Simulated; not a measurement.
# O2LiCr, a composed functional: a self-consistent calculation at fixed positions

Program: an electronic-structure code (development build), plane waves with its own PAW datasets. The cell is a slab in vacuum. It was generated, and needn't be a real material.

## Input

Lengths are in Å, energies in eV and positions fractional. Keys for the starting density, mixing and convergence are left out.

```yaml
crystal:
  lattice:
    - [5.155307, 0.0, 0.0]
    - [-0.848773, -2.782833, 0.0]
    - [0.0, 0.0, 18.73924328]
  atoms:
    - { symbol: O, position: [0.692104, 0.33404, 0.45359356] }
    - { symbol: O, position: [0.274055, 0.028857, 0.53002416] }
    - { symbol: Li, position: [0.908735, 0.388863, 0.54640644] }
    - { symbol: Cr, position: [0.48055, 0.66673, 0.50086246], spin: 0.06 }
kpoints:
  mp_grid: { grid: [4, 6, 1], shift: [0.0, 0.0, 0.0] }
magnetization:
  spin_polarized: true
scf:
  occupations: { method: fermi_dirac }
  lower_state_search: "off"
hamiltonian:
  pseudopotentials: { kind: paw }
  xc: { exchange: { pbe: 0.48, rpw86: 0.52 }, correlation: pbe }
efield:
  axis: 3
  dipole_correction: true
basis:
  ecutwfc: 420
```

## Result

- Free energy: -4736.1203 eV per cell, -1184.0301 eV per atom (its zero depends on the PAW datasets)
- Valence electrons: 29
- Spin: collinear
- Total spin moment of the cell: about -2.5 μB

Electrons near each atom are the smooth valence density's integral over a sphere (radii in Å: O 0.95, Li 1.40, Cr 1.40). The spheres may overlap, only waves up to 11 Å⁻¹ are summed, and the values aren't ionic charges. The spin moments are the program's own, from other spheres that don't overlap.

| Atom | Electrons | Spin moment, μB |
|---|---|---|
| O 1 | 5.56 | 0.09 |
| O 2 | 5.70 | 0.04 |
| Li 3 | 2.74 | -0.01 |
| Cr 4 | 14.11 | -1.90 |

Long-wave Fourier components of the smooth valence density, as the integral over the cell of the density times exp(-iG·r), in electrons:

| h k l | d, Å | Re | Im |
|---|---|---|---|
| 0 0 1 | 18.739 | -28.2 | 0.24 |
| 0 0 2 | 9.370 | 25.9 | -0.50 |
| 0 0 3 | 6.246 | -22.4 | 0.78 |
| 1 0 0 | 4.931 | -12.4 | -0.43 |
| 1 0 1 | 4.769 | 14.5 | 1.40 |
| 1 0 -1 | 4.769 | 10.1 | -0.21 |
| 0 0 4 | 4.685 | 18.4 | -1.12 |
| 1 0 2 | 4.364 | -16.0 | -2.56 |
| 1 0 -2 | 4.364 | -7.68 | 0.45 |
| 1 0 3 | 3.870 | 16.8 | 3.72 |
| 1 0 -3 | 3.870 | 5.55 | -0.30 |
| 0 0 5 | 3.748 | -14.3 | 1.52 |
| 1 0 4 | 3.396 | -16.9 | -4.69 |
| 1 0 -4 | 3.396 | -3.88 | -0.15 |

This state isn't known to be the ground state.
